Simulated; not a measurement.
# Be2Li2P2, PBE: a self-consistent calculation at fixed positions

Program: an electronic-structure code (development build), plane waves with its own PAW datasets. The cell is strained, with displaced atoms. It was generated, and needn't be a real material.

## Input

Lengths are in Å, energies in eV and positions fractional. Keys for the starting density, mixing and convergence are left out.

```yaml
crystal:
  lattice:
    - [3.534227, -0.010796, -0.05084]
    - [-0.010796, 3.531493, -0.077677]
    - [-0.084785, -0.12954, 5.913628]
  atoms:
    - { symbol: Be, position: [0.980612, 0.013513, 0.996772] }
    - { symbol: Be, position: [0.554461, 0.458831, 0.002127] }
    - { symbol: Li, position: [0.498788, 0.984777, 0.629866] }
    - { symbol: Li, position: [0.00343, 0.48772, 0.330715] }
    - { symbol: P, position: [0.480422, 0.971277, 0.217003] }
    - { symbol: P, position: [0.015129, 0.492114, 0.808735] }
kpoints:
  mp_grid: { grid: [5, 5, 3], shift: [0.0, 0.0, 0.5] }
magnetization:
  spin_polarized: false
scf:
  occupations: { method: fermi_dirac }
  lower_state_search: "off"
hamiltonian:
  pseudopotentials: { kind: paw }
  xc: pbe
basis:
  ecutwfc: 420
```

## Result

- Free energy: -2109.2685 eV per cell, -351.5447 eV per atom (its zero depends on the PAW datasets)
- Energy extrapolated to zero smearing: -2109.2674 eV per cell
- Valence electrons: 20
- k-points at the start of the run: 38
- Spin: not polarised

Electrons near each atom are the smooth valence density's integral over a sphere (radii in Å: Be 1.31, Li 1.40, P 1.39). The spheres may overlap, only waves up to 11 Å⁻¹ are summed, and the values aren't ionic charges.

| Atom | Electrons |
|---|---|
| Be 1 | 2.58 |
| Be 2 | 2.58 |
| Li 3 | 2.79 |
| Li 4 | 2.88 |
| P 5 | 4.86 |
| P 6 | 4.95 |

Long-wave Fourier components of the smooth valence density, as the integral over the cell of the density times exp(-iG·r), in electrons:

| h k l | d, Å | Re | Im |
|---|---|---|---|
| 0 0 1 | 5.907 | 2.21 | -0.57 |
| 1 0 0 | 3.533 | 0.06 | -0.17 |
| 0 1 0 | 3.529 | -0.02 | 0.03 |
| 0 1 -1 | 3.090 | -0.89 | 0.55 |
| 1 0 -1 | 3.072 | 0.84 | -0.58 |
| 1 0 1 | 2.994 | 0.62 | 0.78 |
| 0 1 1 | 2.973 | -0.50 | -0.71 |
| 0 0 2 | 2.954 | -2.89 | 0.23 |
| 1 -1 0 | 2.506 | -4.98 | 0.40 |
| 1 1 0 | 2.488 | -4.81 | -0.60 |
| 1 1 -1 | 2.336 | 2.18 | -0.15 |
| 0 1 -2 | 2.316 | 0.28 | 3.71 |
| 1 -1 1 | 2.316 | 1.82 | 0.05 |
| 1 0 -2 | 2.299 | -0.61 | -3.57 |

This state isn't known to be the ground state.
